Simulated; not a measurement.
# Be4C2, r2SCAN: a self-consistent calculation at fixed positions

Program: an electronic-structure code (development build), plane waves with its own PAW datasets. The cell is a known structure type with other elements put in, at an estimated volume, with no exact symmetry. It was generated, and needn't be a real material.

## Input

Lengths are in Å, energies in eV and positions fractional. Keys for the starting density, mixing and convergence are left out.

```yaml
crystal:
  lattice:
    - [-4.42462006, 2.12933989, 2.13211639]
    - [2.22895486, 0.01002509, 2.15538095]
    - [2.25546528, 2.23213469, -0.01648431]
  atoms:
    - { symbol: Be, position: [0.133562, 0.401299, 0.373968] }
    - { symbol: Be, position: [0.622244, 0.896827, 0.852509] }
    - { symbol: Be, position: [0.374382, 0.124047, 0.106799] }
    - { symbol: Be, position: [0.862452, 0.61318, 0.650076] }
    - { symbol: C, position: [0.997538, 0.011365, 0.990637] }
    - { symbol: C, position: [0.511165, 0.532413, 0.486669] }
kpoints:
  mp_grid: { grid: [4, 7, 7], shift: [0.0, 0.0, 0.0] }
magnetization:
  spin_polarized: false
scf:
  occupations: { method: fermi_dirac }
  lower_state_search: "off"
hamiltonian:
  pseudopotentials: { kind: paw }
  xc: r2scan
basis:
  ecutwfc: 500
```

## Result

- Free energy: -878.1071 eV per cell, -146.3512 eV per atom (its zero depends on the PAW datasets)
- Energy extrapolated to zero smearing: -878.1071 eV per cell
- Valence electrons: 16
- k-points at the start of the run: 99
- Spin: not polarised

Electrons near each atom are the smooth valence density's integral over a sphere (radii in Å: Be 1.31, C 1.06). The spheres may overlap, only waves up to 11 Å⁻¹ are summed, and the values aren't ionic charges.

| Atom | Electrons |
|---|---|
| Be 1 | 2.90 |
| Be 2 | 3.07 |
| Be 3 | 2.94 |
| Be 4 | 3.09 |
| C 5 | 4.12 |
| C 6 | 4.19 |

Long-wave Fourier components of the smooth valence density, as the integral over the cell of the density times exp(-iG·r), in electrons:

| h k l | d, Å | Re | Im |
|---|---|---|---|
| 1 0 0 | 4.994 | -0.10 | 0.31 |
| 1 -1 -1 | 2.691 | -0.06 | -0.19 |
| 0 0 1 | 2.685 | 0.03 | 0.10 |
| 0 1 0 | 2.618 | 0.01 | 0.29 |
| 1 0 -1 | 2.568 | 4.32 | -0.42 |
| 0 1 1 | 2.542 | 4.20 | -0.28 |
| 1 -1 0 | 2.528 | 3.96 | 0.45 |
| 2 0 0 | 2.497 | 3.87 | -0.24 |
| 2 -1 -1 | 2.227 | 2.45 | -0.02 |
| 1 0 1 | 2.203 | 2.41 | 0.11 |
| 1 1 0 | 2.154 | 2.29 | -0.49 |
| 2 0 -1 | 2.021 | 0.05 | 0.31 |
| 2 -1 0 | 2.011 | -0.02 | 0.04 |
| 1 1 1 | 1.993 | -0.01 | 0.23 |

This state isn't known to be the ground state.
